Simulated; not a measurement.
# Lu2Cl2O3H4, r2SCAN: a self-consistent calculation at fixed positions

Program: an electronic-structure code (development build), plane waves with its own PAW datasets. The cell is a crystal's, with a point defect. It was generated, and needn't be a real material.

## Input

Lengths are in Å, energies in eV and positions fractional. Keys for the starting density, mixing and convergence are left out.

```yaml
crystal:
  lattice:
    - [6.303054, 0.007825, 0.09186]
    - [0.004446, 3.55643, 0.00743]
    - [-1.624804, 0.011255, 6.279455]
  atoms:
    - { symbol: Lu, position: [0.293635, 0.25931, 0.094731] }
    - { symbol: Lu, position: [0.70205, 0.735585, 0.884175] }
    - { symbol: Cl, position: [0.236218, 0.784893, 0.434647] }
    - { symbol: Cl, position: [0.761352, 0.237005, 0.589176] }
    - { symbol: O, position: [0.110557, 0.755702, 0.90237] }
    - { symbol: O, position: [0.883947, 0.247958, 0.059778] }
    - { symbol: H, position: [0.129767, 0.750522, 0.75222] }
    - { symbol: H, position: [0.865956, 0.262853, 0.241386] }
    - { symbol: O, position: [0.472886, 0.263345, 0.833105] }
    - { symbol: H, position: [0.646399, 0.73544, 0.300091] }
    - { symbol: H, position: [0.335355, 0.255648, 0.70148] }
kpoints:
  mp_grid: { grid: [3, 5, 3], shift: [0.5, 0.0, 0.5] }
magnetization:
  spin_polarized: false
scf:
  occupations: { method: fermi_dirac }
  lower_state_search: "off"
hamiltonian:
  pseudopotentials: { kind: paw }
  xc: r2scan
total_charge: 1
basis:
  ecutwfc: 500
```

## Result

- Free energy: -33442.1161 eV per cell, -3040.1924 eV per atom (its zero depends on the PAW datasets)
- Energy extrapolated to zero smearing: -33442.0565 eV per cell
- Valence electrons: 85
- k-points at the start of the run: 23
- Spin: not polarised

Electrons near each atom are the smooth valence density's integral over a sphere (radii in Å: Lu 1.40, Cl 1.28, O 0.95, H 0.66). The spheres may overlap, only waves up to 11 Å⁻¹ are summed, and the values aren't ionic charges.

| Atom | Electrons |
|---|---|
| Lu 1 | 22.66 |
| Lu 2 | 22.82 |
| Cl 3 | 6.16 |
| Cl 4 | 6.17 |
| O 5 | 5.82 |
| O 6 | 5.70 |
| H 7 | 0.94 |
| H 8 | 0.60 |
| O 9 | 5.85 |
| H 10 | 0.45 |
| H 11 | 0.81 |

Long-wave Fourier components of the smooth valence density, as its integral over the cell times exp(-iG·r), in electrons:

| h k l | d, Å | Re | Im |
|---|---|---|---|
| 0 0 1 | 6.302 | 36.8 | 9.22 |
| 1 0 0 | 6.125 | -8.38 | -0.91 |
| 1 0 -1 | 5.026 | 18.2 | 3.36 |
| 1 0 1 | 3.950 | -26.2 | -5.57 |
| 0 1 0 | 3.556 | -1.79 | -4.90 |
| 0 0 2 | 3.151 | 13.5 | 5.96 |
| 1 0 -2 | 3.118 | 24.8 | 0.22 |
| 0 1 1 | 3.103 | -21.2 | -5.36 |
| 0 1 -1 | 3.092 | 15.2 | -3.68 |
| 1 1 0 | 3.080 | -19.6 | 3.07 |
| 1 -1 0 | 3.071 | 22.4 | -5.23 |
| 2 0 0 | 3.062 | -31.0 | 0.51 |
| 2 0 -1 | 3.053 | -27.4 | -0.67 |
| 1 -1 -1 | 2.904 | 23.9 | -3.47 |

This state isn't known to be the ground state.
